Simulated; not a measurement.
# PbCr2S2O8, r2SCAN: a self-consistent calculation at fixed positions

Program: an electronic-structure code (development build), plane waves with its own PAW datasets. The cell is a known structure type with other elements put in, at an estimated volume. It was generated, and needn't be a real material.

## Input

Lengths are in Å, energies in eV and positions fractional. Keys for the starting density, mixing and convergence are left out.

```yaml
crystal:
  lattice:
    - [1.794371, -4.617792, 0.0]
    - [0.0, 2.657519, -4.181075]
    - [5.044739, 4.617792, 0.0]
  atoms:
    - { symbol: Pb, position: [0.0, 0.0, 0.0] }
    - { symbol: Cr, position: [0.204, 0.796, 0.612] }
    - { symbol: Cr, position: [0.796, 0.204, 0.388] }
    - { symbol: S, position: [0.404, 0.596, 0.212] }
    - { symbol: S, position: [0.596, 0.404, 0.788] }
    - { symbol: O, position: [0.335, 0.665, 0.005] }
    - { symbol: O, position: [0.665, 0.335, 0.995] }
    - { symbol: O, position: [0.283, 0.252, 0.314] }
    - { symbol: O, position: [0.748, 0.717, 0.314] }
    - { symbol: O, position: [0.283, 0.717, 0.314] }
    - { symbol: O, position: [0.717, 0.748, 0.686] }
    - { symbol: O, position: [0.717, 0.283, 0.686] }
    - { symbol: O, position: [0.252, 0.283, 0.686] }
kpoints:
  mp_grid: { grid: [4, 4, 3], shift: [0.0, 0.0, 0.5] }
magnetization:
  spin_polarized: false
scf:
  occupations: { method: fermi_dirac }
  lower_state_search: "off"
hamiltonian:
  pseudopotentials: { kind: paw }
  xc: r2scan
basis:
  ecutwfc: 500
```

## Result

- Free energy: -25027.8137 eV per cell, -1925.2164 eV per atom (its zero depends on the PAW datasets)
- Energy extrapolated to zero smearing: -25027.5938 eV per cell
- Valence electrons: 102
- k-points at the start of the run: 17
- Spin: not polarised

Electrons near each atom are the smooth valence density's integral over a sphere (radii in Å: Pb 1.40, Cr 1.40, S 1.32, O 0.95). The spheres may overlap, only waves up to 11 Å⁻¹ are summed, and the values aren't ionic charges.

| Atom | Electrons |
|---|---|
| Pb 1 | 11.97 |
| Cr 2 | 12.92 |
| Cr 3 | 12.92 |
| S 4 | 11.50 |
| S 5 | 11.50 |
| O 6 | 6.29 |
| O 7 | 6.29 |
| O 8 | 6.03 |
| O 9 | 6.03 |
| O 10 | 6.03 |
| O 11 | 6.03 |
| O 12 | 6.03 |
| O 13 | 6.03 |

Long-wave Fourier components of the smooth valence density, as its integral over the cell times exp(-iG·r), in electrons:

| h k l | d, Å | Re | Im |
|---|---|---|---|
| 0 0 1 | 6.212 | -7.30 | 0.00 |
| 0 1 0 | 4.181 | 0.65 | 0.00 |
| 1 0 0 | 4.181 | 0.65 | 0.00 |
| 1 -1 -1 | 4.181 | 0.65 | 0.00 |
| 0 1 1 | 3.897 | -0.75 | 0.00 |
| 1 0 -1 | 3.897 | -0.75 | 0.00 |
| 1 -1 0 | 3.897 | -0.75 | 0.00 |
| 0 1 -1 | 3.156 | 0.52 | 0.00 |
| 1 -1 -2 | 3.156 | 0.52 | 0.00 |
| 1 0 1 | 3.156 | 0.52 | 0.00 |
| 0 0 2 | 3.106 | -3.50 | 0.00 |
| 0 1 2 | 2.814 | 21.8 | 0.00 |
| 1 0 -2 | 2.814 | 21.8 | 0.00 |
| 1 -1 1 | 2.814 | 21.8 | 0.00 |

This state isn't known to be the ground state.
